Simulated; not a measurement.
# CuGe2C2, r2SCANh: a self-consistent calculation at fixed positions

Program: an electronic-structure code (development build), plane waves with its own PAW datasets. The cell is a known structure type with other elements put in, then strained and with its atoms displaced. It was generated, and needn't be a real material.

## Input

Lengths are in Å, energies in eV and positions fractional. Keys for the starting density, mixing and convergence are left out.

```yaml
crystal:
  lattice:
    - [0.002763, 3.798846, 0.003258]
    - [3.832491, 0.002763, -0.030614]
    - [1.953361, 1.897002, -4.48486]
  atoms:
    - { symbol: Cu, position: [0.023521, 0.004419, 0.986798], spin: 1.0 }
    - { symbol: Ge, position: [0.363817, 0.375702, 0.254391], spin: 0.0 }
    - { symbol: Ge, position: [0.631076, 0.633437, 0.743621], spin: 0.0 }
    - { symbol: C, position: [0.7541, 0.268735, 0.50015], spin: 0.0 }
    - { symbol: C, position: [0.248922, 0.748522, 0.493744], spin: 0.0 }
kpoints:
  mp_grid: { grid: [3, 3, 2], shift: [0, 0, 0] }
magnetization:
  spin_polarized: true
scf:
  occupations: { method: fermi_dirac }
hamiltonian:
  pseudopotentials: { kind: paw }
  xc: r2scanh
basis:
  ecutwfc: 500
```

## Result

The hybrid ran on the mesh above. Its free energy and density were then corrected to a 5×5×4 mesh, by adding the change that an r2SCAN run showed between the two meshes.

- Free energy: -15730.0676 eV per cell, -3146.0135 eV per atom (its zero depends on the PAW datasets)
- Valence electrons: 55
- k-points at the start of the run: 10
- Spin: collinear, with every site's spin moment under 0.01 μB

Electrons near each atom are the smooth valence density's integral over a sphere (radii in Å: Cu 1.40, Ge 1.40, C 1.06). The spheres may overlap, only waves up to 11 Å⁻¹ are summed, and the values aren't ionic charges.

| Atom | Electrons |
|---|---|
| Cu 1 | 18.13 |
| Ge 2 | 13.23 |
| Ge 3 | 13.21 |
| C 4 | 3.53 |
| C 5 | 3.52 |

Long-wave Fourier components of the smooth valence density, as its integral over the cell times exp(-iG·r), in electrons:

| h k l | d, Å | Re | Im |
|---|---|---|---|
| 0 0 1 | 4.471 | 9.58 | 1.25 |
| 0 1 1 | 3.543 | 1.30 | 1.18 |
| 0 1 0 | 3.502 | 0.77 | 0.00 |
| 1 0 0 | 3.498 | 1.48 | -2.52 |
| 1 0 1 | 3.494 | 0.24 | -1.35 |
| 1 1 1 | 2.700 | 27.8 | -1.22 |
| 1 -1 0 | 2.696 | 27.8 | -1.05 |
| 0 1 2 | 2.371 | 24.7 | 1.60 |
| 1 0 -1 | 2.347 | 25.1 | -2.82 |
| 1 0 2 | 2.343 | 24.8 | 0.57 |
| 0 1 -1 | 2.335 | 25.1 | -1.85 |
| 1 -1 -1 | 2.321 | 14.7 | -2.54 |
| 1 1 2 | 2.321 | 16.2 | -0.21 |
| 1 1 0 | 2.301 | 14.4 | -2.41 |

This state isn't known to be the ground state.
